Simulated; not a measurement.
# NLa, PBE: a self-consistent calculation at fixed positions

Program: an electronic-structure code (development build), plane waves with its own PAW datasets. The cell is a known structure type with other elements put in, at an estimated volume. It was generated, and needn't be a real material.

## Input

Lengths are in Å, energies in eV and positions fractional. Keys for the starting density, mixing and convergence are left out.

```yaml
crystal:
  lattice:
    - [0.0, 2.622516, 2.622516]
    - [2.622516, 0.0, 2.622516]
    - [2.622516, 2.622516, 0.0]
  atoms:
    - { symbol: "N", position: [0.0, 0.0, 0.0] }
    - { symbol: La, position: [0.5, 0.5, 0.5] }
kpoints:
  mp_grid: { grid: [6, 6, 6], shift: [0.0, 0.0, 0.0] }
magnetization:
  spin_polarized: false
scf:
  occupations: { method: fermi_dirac }
  lower_state_search: "off"
hamiltonian:
  pseudopotentials: { kind: paw }
  xc: pbe
basis:
  ecutwfc: 420
```

## Result

- Free energy: -6636.6321 eV per cell, -3318.3161 eV per atom (its zero depends on the PAW datasets)
- Energy extrapolated to zero smearing: -6636.6266 eV per cell
- Valence electrons: 16
- k-points at the start of the run: 16
- Spin: not polarised

Electrons near each atom are the smooth valence density's integral over a sphere (radii in Å: N 1.02, La 1.40). The spheres may overlap, only waves up to 11 Å⁻¹ are summed, and the values aren't ionic charges.

| Atom | Electrons |
|---|---|
| N 1 | 4.75 |
| La 2 | 8.30 |

Long-wave Fourier components of the smooth valence density, as its integral over the cell times exp(-iG·r), in electrons:

| h k l | d, Å | Re | Im |
|---|---|---|---|
| 0 1 0 | 3.028 | -0.56 | 0.00 |
| 1 0 0 | 3.028 | -0.56 | 0.00 |
| 1 1 1 | 3.028 | -0.56 | 0.00 |
| 0 0 1 | 3.028 | -0.56 | 0.00 |
| 0 1 1 | 2.623 | 6.26 | 0.00 |
| 1 0 1 | 2.623 | 6.26 | 0.00 |
| 1 1 0 | 2.623 | 6.26 | 0.00 |
| 1 2 1 | 1.854 | 2.70 | 0.00 |
| 1 -1 0 | 1.854 | 2.70 | 0.00 |
| 2 1 1 | 1.854 | 2.70 | 0.00 |
| 0 1 -1 | 1.854 | 2.70 | 0.00 |
| 1 0 -1 | 1.854 | 2.70 | 0.00 |
| 1 1 2 | 1.854 | 2.70 | 0.00 |
| 0 2 1 | 1.581 | 0.81 | 0.00 |

This state isn't known to be the ground state.
